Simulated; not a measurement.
# Sn2Co4Nb2, LDA: a self-consistent calculation at fixed positions

Program: an electronic-structure code (development build), plane waves with its own PAW datasets. The cell is disordered. It was generated, and needn't be a real material.

## Input

Lengths are in Å, energies in eV and positions fractional. Keys for the starting density, mixing and convergence are left out.

```yaml
crystal:
  lattice:
    - [5.134353, 0.134723, -0.02378]
    - [-0.514316, 5.544057, -0.217447]
    - [-0.884372, -0.030648, 4.245975]
  atoms:
    - { symbol: Sn, position: [0.597565, 0.833319, 0.606532] }
    - { symbol: Sn, position: [0.371882, 0.646115, 0.080245] }
    - { symbol: Co, position: [0.850372, 0.713651, 0.107937] }
    - { symbol: Co, position: [0.274089, 0.407569, 0.513952] }
    - { symbol: Co, position: [0.011142, 0.159602, 0.104175] }
    - { symbol: Co, position: [0.494808, 0.198448, 0.979849] }
    - { symbol: Nb, position: [0.107591, 0.934555, 0.620664] }
    - { symbol: Nb, position: [0.775011, 0.406621, 0.519421] }
kpoints:
  mp_grid: { grid: [4, 3, 4], shift: [0.0, 0.0, 0.5] }
magnetization:
  spin_polarized: false
scf:
  occupations: { method: cold, width: 0.0669 }
  lower_state_search: "off"
hamiltonian:
  pseudopotentials: { kind: paw }
  xc: lda
basis:
  ecutwfc: 420
```

## Result

- Free energy: -40891.4473 eV per cell, -5111.4309 eV per atom (its zero depends on the PAW datasets)
- Energy extrapolated to zero smearing: -40891.4477 eV per cell
- Valence electrons: 122
- k-points at the start of the run: 24
- Spin: not polarised

Electrons near each atom are the smooth valence density's integral over a sphere (radii in Å: Sn 1.40, Co 1.39, Nb 1.40). The spheres may overlap, only waves up to 11 Å⁻¹ are summed, and the values aren't ionic charges.

| Atom | Electrons |
|---|---|
| Sn 1 | 12.91 |
| Sn 2 | 12.79 |
| Co 3 | 17.03 |
| Co 4 | 17.01 |
| Co 5 | 16.77 |
| Co 6 | 16.72 |
| Nb 7 | 11.61 |
| Nb 8 | 11.39 |

Long-wave Fourier components of the smooth valence density, as its integral over the cell times exp(-iG·r), in electrons:

| h k l | d, Å | Re | Im |
|---|---|---|---|
| 0 1 0 | 5.555 | -3.53 | -3.37 |
| 1 0 0 | 5.010 | -0.86 | -2.31 |
| 0 0 1 | 4.238 | 7.95 | -5.99 |
| 1 -1 0 | 3.864 | 20.6 | 3.17 |
| 1 0 -1 | 3.636 | -3.51 | 19.0 |
| 1 1 0 | 3.592 | -4.61 | 4.17 |
| 0 1 -1 | 3.438 | 11.1 | -8.65 |
| 0 1 1 | 3.305 | 12.1 | 4.53 |
| 1 -1 -1 | 3.067 | -3.57 | -3.93 |
| 1 1 -1 | 3.018 | 4.49 | 5.76 |
| 1 0 1 | 2.944 | 4.00 | -4.73 |
| 0 2 0 | 2.778 | -20.0 | -3.05 |
| 1 -1 1 | 2.682 | 4.76 | -17.3 |
| 1 1 1 | 2.528 | -0.73 | 2.37 |

This state isn't known to be the ground state.
